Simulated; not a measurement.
# Mg4C4Ni11, LDA: a self-consistent calculation at fixed positions

Program: an electronic-structure code (development build), plane waves with its own PAW datasets. The cell is a crystal's, with a point defect. It was generated, and needn't be a real material.

## Input

Lengths are in Å, energies in eV and positions fractional. Keys for the starting density, mixing and convergence are left out.

```yaml
crystal:
  lattice:
    - [7.773224, 3.867825, -0.029316]
    - [0.004436, 7.726778, -0.005965]
    - [-0.013167, -0.002983, 3.867514]
  atoms:
    - { symbol: Mg, position: [0.984777, 0.005564, 0.022117] }
    - { symbol: Mg, position: [0.990665, 0.496782, 0.966992] }
    - { symbol: Mg, position: [0.49871, 0.286784, 0.999596] }
    - { symbol: Mg, position: [0.500407, 0.747435, 0.009771] }
    - { symbol: C, position: [0.265571, 0.102258, 0.489721] }
    - { symbol: C, position: [0.265778, 0.61992, 0.524485] }
    - { symbol: C, position: [0.755532, 0.371044, 0.436581] }
    - { symbol: C, position: [0.749705, 0.899309, 0.527981] }
    - { symbol: Ni, position: [0.987399, 0.250248, 0.555608] }
    - { symbol: Ni, position: [0.993763, 0.737863, 0.496852] }
    - { symbol: Ni, position: [0.485173, 0.999812, 0.513818] }
    - { symbol: Ni, position: [0.522242, 0.45657, 0.494105] }
    - { symbol: Ni, position: [0.236099, 0.412312, 0.469742] }
    - { symbol: Ni, position: [0.238936, 0.862998, 0.465396] }
    - { symbol: Ni, position: [0.741932, 0.148775, 0.528452] }
    - { symbol: Ni, position: [0.759319, 0.601087, 0.517373] }
    - { symbol: Ni, position: [0.250414, 0.124109, 0.980639] }
    - { symbol: Ni, position: [0.269871, 0.577723, 0.972923] }
    - { symbol: Ni, position: [0.737944, 0.853675, 0.074727] }
kpoints:
  mp_grid: { grid: [3, 3, 5], shift: [0.0, 0.5, 0.0] }
magnetization:
  spin_polarized: false
scf:
  occupations: { method: fermi_dirac }
  lower_state_search: "off"
hamiltonian:
  pseudopotentials: { kind: paw }
  xc: lda
basis:
  ecutwfc: 420
```

## Result

- Free energy: -72083.5756 eV per cell, -3793.8724 eV per atom (its zero depends on the PAW datasets)
- Energy extrapolated to zero smearing: -72083.3819 eV per cell
- Valence electrons: 254
- k-points at the start of the run: 23
- Spin: not polarised

Electrons near each atom are the smooth valence density's integral over a sphere (radii in Å: Mg 1.40, C 1.06, Ni 1.38). The spheres may overlap, only waves up to 11 Å⁻¹ are summed, and the values aren't ionic charges.

| Atom | Electrons |
|---|---|
| Mg 1 | 9.03 |
| Mg 2 | 9.20 |
| Mg 3 | 9.30 |
| Mg 4 | 9.03 |
| C 5 | 4.03 |
| C 6 | 4.26 |
| C 7 | 4.02 |
| C 8 | 3.93 |
| Ni 9 | 17.97 |
| Ni 10 | 17.94 |
| Ni 11 | 18.21 |
| Ni 12 | 18.24 |
| Ni 13 | 18.19 |
| Ni 14 | 18.09 |
| Ni 15 | 18.32 |
| Ni 16 | 17.99 |
| Ni 17 | 17.98 |
| Ni 18 | 18.25 |
| Ni 19 | 18.06 |

Long-wave Fourier components of the smooth valence density, as its integral over the cell times exp(-iG·r), in electrons:

| h k l | d, Å | Re | Im |
|---|---|---|---|
| 1 0 0 | 7.771 | -1.13 | -12.8 |
| 1 1 0 | 6.922 | -8.55 | 12.5 |
| 0 1 0 | 6.916 | -1.94 | 4.85 |
| 2 1 0 | 4.305 | -5.38 | -11.7 |
| 1 -1 0 | 4.301 | 6.56 | 5.76 |
| 2 0 0 | 3.885 | -25.1 | 3.12 |
| 0 0 1 | 3.867 | -55.2 | 1.14 |
| 1 2 0 | 3.863 | -24.0 | -27.8 |
| 1 0 -1 | 3.472 | -5.71 | -21.7 |
| 2 2 0 | 3.461 | 0.71 | 21.8 |
| 0 2 0 | 3.458 | 9.31 | -4.53 |
| 1 0 1 | 3.453 | -2.94 | -12.5 |
| 1 1 -1 | 3.383 | -21.6 | 4.42 |
| 0 1 1 | 3.378 | 21.1 | 4.73 |

This state isn't known to be the ground state.
